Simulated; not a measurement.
# TlCl, LDA: a self-consistent calculation at fixed positions

Program: an electronic-structure code (development build), plane waves with its own PAW datasets. The cell matches entry 1011364 of the Crystallography Open Database, at 1.004 times its volume per atom.

## Input

Lengths are in Å, energies in eV and positions fractional. Keys for the starting density, mixing and convergence are left out.

```yaml
crystal:
  lattice:
    - [3.83445971, 0.0, 0.0]
    - [0.0, 3.83445971, 0.0]
    - [0.0, 0.0, 3.83445971]
  atoms:
    - { symbol: Tl, position: [0.0, 0.0, 0.0] }
    - { symbol: Cl, position: [0.5, 0.5, 0.5] }
kpoints:
  mp_grid: { grid: [5, 5, 5], shift: [0.0, 0.0, 0.0] }
magnetization:
  spin_polarized: false
scf:
  occupations: { method: fermi_dirac }
  lower_state_search: "off"
hamiltonian:
  pseudopotentials: { kind: paw }
  xc: lda
basis:
  ecutwfc: 420
```

## Result

- Free energy: -12192.3887 eV per cell, -6096.1943 eV per atom (its zero depends on the PAW datasets)
- Energy extrapolated to zero smearing: -12192.3887 eV per cell
- Valence electrons: 20
- k-points at the start of the run: 10
- Spin: not polarised

Electrons near each atom are the smooth valence density's integral over a sphere (radii in Å: Tl 1.40, Cl 1.28). The spheres may overlap, only waves up to 11 Å⁻¹ are summed, and the values aren't ionic charges.

| Atom | Electrons |
|---|---|
| Tl 1 | 11.11 |
| Cl 2 | 6.11 |

Long-wave Fourier components of the smooth valence density, as its integral over the cell times exp(-iG·r), in electrons:

| h k l | d, Å | Re | Im |
|---|---|---|---|
| 0 0 1 | 3.834 | 3.89 | 0.00 |
| 0 1 0 | 3.834 | 3.89 | 0.00 |
| 1 0 0 | 3.834 | 3.89 | 0.00 |
| 0 1 1 | 2.711 | 9.14 | 0.00 |
| 0 1 -1 | 2.711 | 9.14 | 0.00 |
| 1 0 1 | 2.711 | 9.14 | 0.00 |
| 1 0 -1 | 2.711 | 9.14 | 0.00 |
| 1 1 0 | 2.711 | 9.14 | 0.00 |
| 1 -1 0 | 2.711 | 9.14 | 0.00 |
| 1 1 1 | 2.214 | 2.77 | 0.00 |
| 1 1 -1 | 2.214 | 2.77 | 0.00 |
| 1 -1 1 | 2.214 | 2.77 | 0.00 |
| 1 -1 -1 | 2.214 | 2.77 | 0.00 |
| 0 0 2 | 1.917 | 4.67 | 0.00 |

This state isn't known to be the ground state.
